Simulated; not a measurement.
# SbIn2Te4, a composed functional: a self-consistent calculation at fixed positions

Program: an electronic-structure code (development build), plane waves with its own PAW datasets. The cell is a known structure type with other elements put in, then strained and with its atoms displaced. It was generated, and needn't be a real material.

## Input

Lengths are in Å, energies in eV and positions fractional. Keys for the starting density, mixing and convergence are left out.

```yaml
crystal:
  lattice:
    - [-0.010255, 5.963202, 0.006801]
    - [5.969261, -0.010255, 0.023402]
    - [2.956118, 2.969677, -6.045621]
  atoms:
    - { symbol: Sb, position: [0.04982, 0.026702, 0.928978] }
    - { symbol: In, position: [0.47972, 0.483882, 0.026977] }
    - { symbol: In, position: [0.782234, 0.277125, 0.475827] }
    - { symbol: Te, position: [0.335171, 0.411848, 0.755891] }
    - { symbol: Te, position: [0.585817, 0.097309, 0.280571] }
    - { symbol: Te, position: [0.866005, 0.798525, 0.746635] }
    - { symbol: Te, position: [0.143501, 0.61693, 0.249366] }
kpoints:
  mp_grid: { grid: [4, 4, 3], shift: [0.0, 0.5, 0.5] }
magnetization:
  spin_polarized: false
scf:
  occupations: { method: fermi_dirac, width: 0.0569 }
  lower_state_search: "off"
hamiltonian:
  pseudopotentials: { kind: paw }
  xc:
    exchange: { pbe: { weight: 1.0, kappa: 0.651, mu: 0.2781 } }
    correlation: pbe
basis:
  ecutwfc: 420
```

## Result

- Free energy: -45901.9972 eV per cell, -6557.4282 eV per atom (its zero depends on the PAW datasets)
- Energy extrapolated to zero smearing: -45901.9780 eV per cell
- Valence electrons: 105
- k-points at the start of the run: 24
- Spin: not polarised

Electrons near each atom are the smooth valence density's integral over a sphere (radii in Å: Sb 1.40, In 1.40, Te 1.40). The spheres may overlap, only waves up to 11 Å⁻¹ are summed, and the values aren't ionic charges.

| Atom | Electrons |
|---|---|
| Sb 1 | 13.34 |
| In 2 | 11.99 |
| In 3 | 11.64 |
| Te 4 | 14.37 |
| Te 5 | 14.22 |
| Te 6 | 14.28 |
| Te 7 | 14.45 |

Long-wave Fourier components of the smooth valence density, as its integral over the cell times exp(-iG·r), in electrons:

| h k l | d, Å | Re | Im |
|---|---|---|---|
| 0 0 1 | 6.061 | 9.13 | 2.24 |
| 0 1 0 | 5.372 | -6.45 | -6.60 |
| 1 0 0 | 5.356 | 2.24 | 0.16 |
| 1 0 1 | 5.346 | 0.64 | -5.39 |
| 0 1 1 | 5.338 | -5.44 | 7.53 |
| 1 -1 0 | 4.226 | 8.70 | 0.68 |
| 1 1 1 | 4.211 | 12.8 | -1.87 |
| 1 -1 1 | 3.473 | 28.9 | 43.0 |
| 1 1 0 | 3.470 | 15.6 | 34.2 |
| 1 -1 -1 | 3.460 | 26.4 | -44.6 |
| 1 1 2 | 3.447 | 30.8 | -37.9 |
| 0 1 -1 | 3.358 | 3.86 | 7.02 |
| 1 0 -1 | 3.348 | -0.57 | -22.0 |
| 1 0 2 | 3.341 | -1.60 | 15.4 |

This state isn't known to be the ground state.
